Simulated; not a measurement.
# B4COCl6Br, r2SCAN: a self-consistent calculation at fixed positions

Program: an electronic-structure code (development build), plane waves with its own PAW datasets. The cell is a crystal's, with a point defect. It was generated, and needn't be a real material.

## Input

Lengths are in Å, energies in eV and positions fractional. Keys for the starting density, mixing and convergence are left out.

```yaml
crystal:
  lattice:
    - [6.073556, 3.468357, 2.760518]
    - [-6.03572, 3.39645, 2.768632]
    - [-0.043355, -6.854047, 2.750878]
  atoms:
    - { symbol: B, position: [0.302202, 0.300689, 0.30119] }
    - { symbol: B, position: [0.3205, 0.318074, 0.065614] }
    - { symbol: B, position: [0.068488, 0.320004, 0.314985] }
    - { symbol: B, position: [0.320785, 0.066582, 0.317685] }
    - { symbol: C, position: [0.501808, 0.500718, 0.50321] }
    - { symbol: O, position: [0.648556, 0.647845, 0.647171] }
    - { symbol: Cl, position: [0.118101, 0.115901, 0.794282] }
    - { symbol: Cl, position: [0.795966, 0.117474, 0.117024] }
    - { symbol: Cl, position: [0.117822, 0.795639, 0.118945] }
    - { symbol: Cl, position: [0.539429, 0.541057, 0.080967] }
    - { symbol: Cl, position: [0.0821, 0.538225, 0.538976] }
    - { symbol: Cl, position: [0.535792, 0.080536, 0.538132] }
    - { symbol: Br, position: [0.070776, 0.823911, 0.437238] }
kpoints:
  mp_grid: { grid: [3, 3, 3], shift: [0.0, 0.5, 0.5] }
magnetization:
  spin_polarized: false
scf:
  occupations: { method: cold, width: 0.0343 }
  lower_state_search: "off"
hamiltonian:
  pseudopotentials: { kind: paw }
  xc: r2scan
basis:
  ecutwfc: 500
```

## Result

- Free energy: -10741.2744 eV per cell, -826.2519 eV per atom (its zero depends on the PAW datasets)
- Energy extrapolated to zero smearing: -10741.2715 eV per cell
- Valence electrons: 71
- k-points at the start of the run: 14
- Spin: not polarised

Electrons near each atom are the smooth valence density's integral over a sphere (radii in Å: B 1.15, C 1.06, O 0.95, Cl 1.28, Br 1.40). The spheres may overlap, only waves up to 11 Å⁻¹ are summed, and the values aren't ionic charges.

| Atom | Electrons |
|---|---|
| B 1 | 3.19 |
| B 2 | 2.70 |
| B 3 | 2.65 |
| B 4 | 2.73 |
| C 5 | 4.47 |
| O 6 | 5.84 |
| Cl 7 | 6.22 |
| Cl 8 | 6.20 |
| Cl 9 | 6.24 |
| Cl 10 | 6.23 |
| Cl 11 | 6.27 |
| Cl 12 | 6.25 |
| Br 13 | 6.10 |

Long-wave Fourier components of the smooth valence density, as its integral over the cell times exp(-iG·r), in electrons:

| h k l | d, Å | Re | Im |
|---|---|---|---|
| 1 0 0 | 6.500 | 1.93 | -8.11 |
| 0 1 0 | 6.481 | -0.41 | -0.42 |
| 0 0 1 | 6.442 | -8.52 | -7.78 |
| 1 -1 0 | 6.054 | 9.06 | -5.66 |
| 1 0 -1 | 5.998 | 4.99 | 4.32 |
| 0 1 -1 | 5.936 | 4.43 | -3.60 |
| 1 -1 -1 | 4.431 | 8.92 | 0.06 |
| 1 -1 1 | 4.393 | 5.48 | 8.80 |
| 1 1 -1 | 4.374 | 2.91 | 3.08 |
| 0 1 1 | 3.851 | 1.45 | -4.24 |
| 1 1 0 | 3.844 | 4.88 | 2.12 |
| 1 0 1 | 3.842 | -2.13 | 0.17 |
| 2 -1 0 | 3.578 | -16.5 | -1.40 |
| 1 -2 0 | 3.569 | -18.1 | -3.64 |

This state isn't known to be the ground state.
